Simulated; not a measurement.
# Ca3Al7Ag2, PBE: a self-consistent calculation at fixed positions

Program: an electronic-structure code (development build), plane waves with its own PAW datasets. The cell is strained, with displaced atoms. It was generated, and needn't be a real material.

## Input

Lengths are in Å, energies in eV and positions fractional. Keys for the starting density, mixing and convergence are left out.

```yaml
crystal:
  lattice:
    - [2.84543, 4.881807, -0.048495]
    - [-2.783048, 4.845791, 0.035048]
    - [-0.153673, -3.254881, 8.838536]
  atoms:
    - { symbol: Ca, position: [0.131764, 0.178538, 0.440439] }
    - { symbol: Ca, position: [0.855458, 0.850551, 0.555084] }
    - { symbol: Al, position: [0.55649, 0.598003, 0.226542] }
    - { symbol: Al, position: [0.069998, 0.614793, 0.249157] }
    - { symbol: Al, position: [0.55301, 0.115302, 0.25043] }
    - { symbol: Al, position: [0.945457, 0.37235, 0.744335] }
    - { symbol: Al, position: [0.430702, 0.420888, 0.750873] }
    - { symbol: Al, position: [0.45249, 0.888962, 0.752769] }
    - { symbol: Al, position: [0.523804, 0.540357, 0.51438] }
    - { symbol: Ca, position: [0.992264, 0.003793, 0.03216] }
    - { symbol: Ag, position: [0.352881, 0.345972, 0.008577] }
    - { symbol: Ag, position: [0.673298, 0.68141, 0.013884] }
kpoints:
  mp_grid: { grid: [4, 4, 2], shift: [0.0, 0.5, 0.5] }
magnetization:
  spin_polarized: false
scf:
  occupations: { method: fermi_dirac }
  lower_state_search: "off"
hamiltonian:
  pseudopotentials: { kind: paw }
  xc: pbe
basis:
  ecutwfc: 420
```

## Result

- Free energy: -24396.9799 eV per cell, -2033.0817 eV per atom (its zero depends on the PAW datasets)
- Energy extrapolated to zero smearing: -24396.8960 eV per cell
- Valence electrons: 89
- k-points at the start of the run: 16
- Spin: not polarised

Electrons near each atom are the smooth valence density's integral over a sphere (radii in Å: Ca 1.40, Al 1.40, Ag 1.40). The spheres may overlap, only waves up to 11 Å⁻¹ are summed, and the values aren't ionic charges.

| Atom | Electrons |
|---|---|
| Ca 1 | 8.55 |
| Ca 2 | 8.55 |
| Al 3 | 2.25 |
| Al 4 | 2.14 |
| Al 5 | 2.13 |
| Al 6 | 2.08 |
| Al 7 | 2.07 |
| Al 8 | 2.13 |
| Al 9 | 2.15 |
| Ca 10 | 8.44 |
| Ag 11 | 18.24 |
| Ag 12 | 18.25 |

Long-wave Fourier components of the smooth valence density, as its integral over the cell times exp(-iG·r), in electrons:

| h k l | d, Å | Re | Im |
|---|---|---|---|
| 0 0 1 | 8.831 | 25.6 | -4.38 |
| 1 0 0 | 4.793 | -4.28 | 2.22 |
| 1 1 -1 | 4.786 | -1.95 | 2.90 |
| 0 1 0 | 4.785 | -4.58 | 0.93 |
| 1 0 -1 | 4.635 | -14.9 | 1.81 |
| 1 1 0 | 4.562 | -11.6 | 2.34 |
| 0 1 -1 | 4.513 | -11.7 | 1.78 |
| 0 0 2 | 4.415 | 41.3 | -7.71 |
| 0 1 1 | 3.956 | -15.7 | 1.27 |
| 1 1 -2 | 3.925 | -16.3 | 3.98 |
| 1 0 1 | 3.888 | -18.7 | 0.46 |
| 1 0 -2 | 3.646 | -9.70 | 1.87 |
| 1 1 1 | 3.579 | -6.34 | 2.52 |
| 0 1 -2 | 3.532 | -10.6 | 1.57 |

This state isn't known to be the ground state.
